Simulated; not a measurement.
# Mn4Ge2, r2SCAN: a self-consistent calculation at fixed positions

Program: an electronic-structure code (development build), plane waves with its own PAW datasets. The cell is a known structure type with other elements put in, at an estimated volume. It was generated, and needn't be a real material.

## Input

Lengths are in Å, energies in eV and positions fractional. Keys for the starting density, mixing and convergence are left out.

```yaml
crystal:
  lattice:
    - [3.64578583, 0.0, 0.0]
    - [0.0, 3.64578583, 0.0]
    - [0.0, 0.0, 6.00393692]
  atoms:
    - { symbol: Mn, position: [0.0, 0.0, 0.0] }
    - { symbol: Mn, position: [0.5, 0.5, 0.0] }
    - { symbol: Mn, position: [0.0, 0.5, 0.33] }
    - { symbol: Mn, position: [0.5, 0.0, 0.67] }
    - { symbol: Ge, position: [0.0, 0.5, 0.735] }
    - { symbol: Ge, position: [0.5, 0.0, 0.265] }
kpoints:
  mp_grid: { grid: [5, 5, 3], shift: [0.0, 0.0, 0.5] }
magnetization:
  spin_polarized: false
scf:
  occupations: { method: fermi_dirac, width: 0.0101 }
  lower_state_search: "off"
hamiltonian:
  pseudopotentials: { kind: paw }
  xc: r2scan
basis:
  ecutwfc: 500
```

## Result

- Free energy: -24218.5936 eV per cell, -4036.4323 eV per atom (its zero depends on the PAW datasets)
- Energy extrapolated to zero smearing: -24218.5928 eV per cell
- Valence electrons: 88
- k-points at the start of the run: 12
- Spin: not polarised

Electrons near each atom are the smooth valence density's integral over a sphere (radii in Å: Mn 1.40, Ge 1.40). The spheres may overlap, only waves up to 11 Å⁻¹ are summed, and the values aren't ionic charges.

| Atom | Electrons |
|---|---|
| Mn 1 | 15.08 |
| Mn 2 | 15.08 |
| Mn 3 | 14.56 |
| Mn 4 | 14.56 |
| Ge 5 | 13.54 |
| Ge 6 | 13.54 |

Long-wave Fourier components of the smooth valence density, as its integral over the cell times exp(-iG·r), in electrons:

| h k l | d, Å | Re | Im |
|---|---|---|---|
| 0 0 1 | 6.004 | 11.7 | 0.00 |
| 0 1 1 | 3.116 | 0.00 | -1.01 |
| 0 1 -1 | 3.116 | 0.00 | 1.01 |
| 1 0 1 | 3.116 | 0.00 | 1.01 |
| 1 0 -1 | 3.116 | 0.00 | -1.01 |
| 0 0 2 | 3.002 | -9.39 | 0.00 |
| 1 1 0 | 2.578 | -17.6 | 0.00 |
| 1 -1 0 | 2.578 | -17.6 | 0.00 |
| 1 1 1 | 2.369 | 27.5 | 0.00 |
| 1 1 -1 | 2.369 | 27.5 | 0.00 |
| 1 -1 1 | 2.369 | 27.5 | 0.00 |
| 1 -1 -1 | 2.369 | 27.5 | 0.00 |
| 0 1 2 | 2.317 | 0.00 | -11.3 |
| 0 1 -2 | 2.317 | 0.00 | 11.3 |

This state isn't known to be the ground state.
